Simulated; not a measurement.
# CaC2H6, PBE: a self-consistent calculation at fixed positions

Program: an electronic-structure code (development build), plane waves with its own PAW datasets. The system is an isolated atom, molecule or cluster in a periodic box.

## Input

Lengths are in Å, energies in eV and positions fractional. Keys for the starting density, mixing and convergence are left out.

```yaml
crystal:
  lattice:
    - [16.069934, 0.0, 0.0]
    - [0.0, 16.069934, 0.0]
    - [0.0, 0.0, 16.069934]
  atoms:
    - { symbol: Ca, position: [0.5, 0.5, 0.5] }
    - { symbol: C, position: [0.617005221, 0.5, 0.581170093] }
    - { symbol: H, position: [0.598899996, 0.5, 0.646537597] }
    - { symbol: H, position: [0.653644655, 0.444549397, 0.567624161] }
    - { symbol: H, position: [0.653644655, 0.555450603, 0.567624161] }
    - { symbol: C, position: [0.382994779, 0.5, 0.581170093] }
    - { symbol: H, position: [0.401100004, 0.5, 0.646537597] }
    - { symbol: H, position: [0.346355345, 0.555450603, 0.567624161] }
    - { symbol: H, position: [0.346355345, 0.444549397, 0.567624161] }
kpoints:
  mp_grid: { grid: [1, 1, 1], shift: [0.0, 0.0, 0.0] }
magnetization:
  spin_polarized: false
scf:
  occupations: { method: fermi_dirac }
  lower_state_search: "off"
hamiltonian:
  pseudopotentials: { kind: paw }
  xc: pbe
basis:
  ecutwfc: 420
```

## Result

- Free energy: -2413.5367 eV per cell, -268.1707 eV per atom (its zero depends on the PAW datasets)
- Energy extrapolated to zero smearing: -2413.5366 eV per cell
- Valence electrons: 24
- k-points at the start of the run: 1
- Spin: not polarised

Electrons near each atom are the smooth valence density's integral over a sphere (radii in Å: Ca 1.40, C 1.06, H 0.66). The spheres may overlap, only waves up to 11 Å⁻¹ are summed, and the values aren't ionic charges.

| Atom | Electrons |
|---|---|
| Ca 1 | 8.62 |
| C 2 | 4.41 |
| H 3 | 0.87 |
| H 4 | 0.87 |
| H 5 | 0.87 |
| C 6 | 4.41 |
| H 7 | 0.87 |
| H 8 | 0.87 |
| H 9 | 0.87 |

Long-wave Fourier components of the smooth valence density, as its integral over the cell times exp(-iG·r), in electrons:

| h k l | d, Å | Re | Im |
|---|---|---|---|
| 0 0 1 | 16.070 | -21.3 | 7.43 |
| 0 1 0 | 16.070 | -23.3 | 0.00 |
| 1 0 0 | 16.070 | -19.2 | 0.00 |
| 0 1 1 | 11.363 | 20.7 | -7.19 |
| 0 1 -1 | 11.363 | 20.7 | 7.19 |
| 1 0 1 | 11.363 | 17.3 | -5.24 |
| 1 0 -1 | 11.363 | 17.3 | 5.24 |
| 1 1 0 | 11.363 | 18.7 | 0.00 |
| 1 -1 0 | 11.363 | 18.7 | 0.00 |
| 1 1 1 | 9.278 | -16.8 | 5.09 |
| 1 1 -1 | 9.278 | -16.8 | -5.09 |
| 1 -1 1 | 9.278 | -16.8 | 5.09 |
| 1 -1 -1 | 9.278 | -16.8 | -5.09 |
| 0 0 2 | 8.035 | 14.8 | -11.6 |

This state isn't known to be the ground state.
